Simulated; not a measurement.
# RhCu3N, a composed functional: a self-consistent calculation at fixed positions

Program: an electronic-structure code (development build), plane waves with its own PAW datasets. The cell is a known structure type with other elements put in, at an estimated volume. It was generated, and needn't be a real material.

## Input

Lengths are in Å, energies in eV and positions fractional. Keys for the starting density, mixing and convergence are left out.

```yaml
crystal:
  lattice:
    - [3.949439, 0.0, 0.0]
    - [0.0, 3.949439, 0.0]
    - [0.0, 0.0, 3.949439]
  atoms:
    - { symbol: Rh, position: [0.0, 0.0, 0.0], spin: 1.0 }
    - { symbol: Cu, position: [0.0, 0.5, 0.5], spin: 1.0 }
    - { symbol: Cu, position: [0.5, 0.0, 0.5], spin: 1.0 }
    - { symbol: Cu, position: [0.5, 0.5, 0.0], spin: 1.0 }
    - { symbol: "N", position: [0.5, 0.5, 0.5] }
kpoints:
  mp_grid: { grid: [5, 5, 5], shift: [0, 0, 0] }
magnetization:
  spin_polarized: true
scf:
  occupations: { method: fermi_dirac }
hamiltonian:
  pseudopotentials: { kind: paw }
  xc:
    exchange: pbe
    correlation: pbe
    exx: { coeff: 0.374, omega: 0.2 }
basis:
  ecutwfc: 420
```

## Result

- Free energy: -26659.2425 eV per cell, -5331.8485 eV per atom (its zero depends on the PAW datasets)
- Energy extrapolated to zero smearing: -26659.2377 eV per cell
- Valence electrons: 79
- k-points at the start of the run: 10
- Spin: collinear
- Total spin moment of the cell: about 1.0 μB

Electrons near each atom are the smooth valence density's integral over a sphere (radii in Å: Rh 1.40, Cu 1.40, N 1.02). The spheres may overlap, only waves up to 11 Å⁻¹ are summed, and the values aren't ionic charges. The spin moments are the program's own, from other spheres that don't overlap.

| Atom | Electrons | Spin moment, μB |
|---|---|---|
| Rh 1 | 16.04 | 0.94 |
| Cu 2 | 18.83 | 0.03 |
| Cu 3 | 18.81 | 0.08 |
| Cu 4 | 18.83 | 0.03 |
| N 5 | 4.92 | 0.02 |

Long-wave Fourier components of the smooth valence density, as its integral over the cell times exp(-iG·r), in electrons:

| h k l | d, Å | Re | Im |
|---|---|---|---|
| 0 0 1 | 3.949 | -7.20 | 0.00 |
| 0 1 0 | 3.949 | -7.15 | 0.00 |
| 1 0 0 | 3.949 | -7.20 | 0.00 |
| 0 1 1 | 2.793 | -0.82 | 0.00 |
| 0 1 -1 | 2.793 | -0.82 | 0.00 |
| 1 0 1 | 2.793 | -0.93 | 0.00 |
| 1 0 -1 | 2.793 | -0.93 | 0.00 |
| 1 1 0 | 2.793 | -0.82 | 0.00 |
| 1 -1 0 | 2.793 | -0.82 | 0.00 |
| 1 1 1 | 2.280 | 43.3 | 0.00 |
| 1 1 -1 | 2.280 | 43.3 | 0.00 |
| 1 -1 1 | 2.280 | 43.3 | 0.00 |
| 1 -1 -1 | 2.280 | 43.3 | 0.00 |
| 0 0 2 | 1.975 | 42.5 | 0.00 |

This state isn't known to be the ground state.
